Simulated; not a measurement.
# Pd5Ca, r2SCANh: a self-consistent calculation at fixed positions

Program: an electronic-structure code (development build), plane waves with its own PAW datasets. The cell is a known structure type with other elements put in, at an estimated volume. It was generated, and needn't be a real material.

## Input

Lengths are in Å, energies in eV and positions fractional. Keys for the starting density, mixing and convergence are left out.

```yaml
crystal:
  lattice:
    - [0.0, 3.62194013, 3.62194013]
    - [3.62194013, 0.0, 3.62194013]
    - [3.62194013, 3.62194013, 0.0]
  atoms:
    - { symbol: Pd, position: [0.25, 0.25, 0.25], spin: 1.0 }
    - { symbol: Ca, position: [0.0, 0.0, 0.0] }
    - { symbol: Pd, position: [0.625, 0.625, 0.625], spin: 1.0 }
    - { symbol: Pd, position: [0.125, 0.625, 0.625], spin: 1.0 }
    - { symbol: Pd, position: [0.625, 0.625, 0.125], spin: 1.0 }
    - { symbol: Pd, position: [0.625, 0.125, 0.625], spin: 1.0 }
kpoints:
  mp_grid: { grid: [3, 3, 3], shift: [0, 0, 0] }
magnetization:
  spin_polarized: true
scf:
  occupations: { method: fermi_dirac }
hamiltonian:
  pseudopotentials: { kind: paw }
  xc: r2scanh
basis:
  ecutwfc: 500
```

## Result

The hybrid ran on the mesh above. Its free energy and density were then corrected to a 4×4×4 mesh, by adding the change that an r2SCAN run showed between the two meshes.

- Free energy: -36749.4193 eV per cell, -6124.9032 eV per atom (its zero depends on the PAW datasets)
- Valence electrons: 100
- k-points at the start of the run: 4
- Spin: collinear
- Total spin moment of the cell: about 0.5 μB

Electrons near each atom are the smooth valence density's integral over a sphere (radii in Å: Pd 1.40, Ca 1.40). The spheres may overlap, only waves up to 11 Å⁻¹ are summed, and the values aren't ionic charges. The spin moments are the program's own, from other spheres that don't overlap.

| Atom | Electrons | Spin moment, μB |
|---|---|---|
| Pd 1 | 17.20 | 0.23 |
| Ca 2 | 8.57 | 0.01 |
| Pd 3 | 17.62 | 0.06 |
| Pd 4 | 17.62 | 0.06 |
| Pd 5 | 17.62 | 0.06 |
| Pd 6 | 17.62 | 0.06 |

Long-wave Fourier components of the smooth valence density, as the integral over the cell of the density times exp(-iG·r), in electrons:

| h k l | d, Å | Re | Im |
|---|---|---|---|
| 0 0 1 | 4.182 | -13.1 | 5.87 |
| 0 1 0 | 4.182 | -13.1 | 5.87 |
| 1 0 0 | 4.182 | -13.1 | 5.87 |
| 1 1 1 | 4.182 | -13.1 | -5.87 |
| 0 1 1 | 3.622 | -6.85 | 0.00 |
| 1 0 1 | 3.622 | -6.85 | 0.00 |
| 1 1 0 | 3.622 | -6.85 | 0.00 |
| 0 1 -1 | 2.561 | 14.9 | 0.00 |
| 1 0 -1 | 2.561 | 14.9 | 0.00 |
| 1 1 2 | 2.561 | 14.9 | 0.00 |
| 1 2 1 | 2.561 | 14.9 | 0.00 |
| 1 -1 0 | 2.561 | 14.9 | 0.00 |
| 2 1 1 | 2.561 | 14.9 | 0.00 |
| 0 1 2 | 2.184 | 15.9 | 20.3 |

This state isn't known to be the ground state. The atoms' spin moments are those before the correction to the finer mesh.
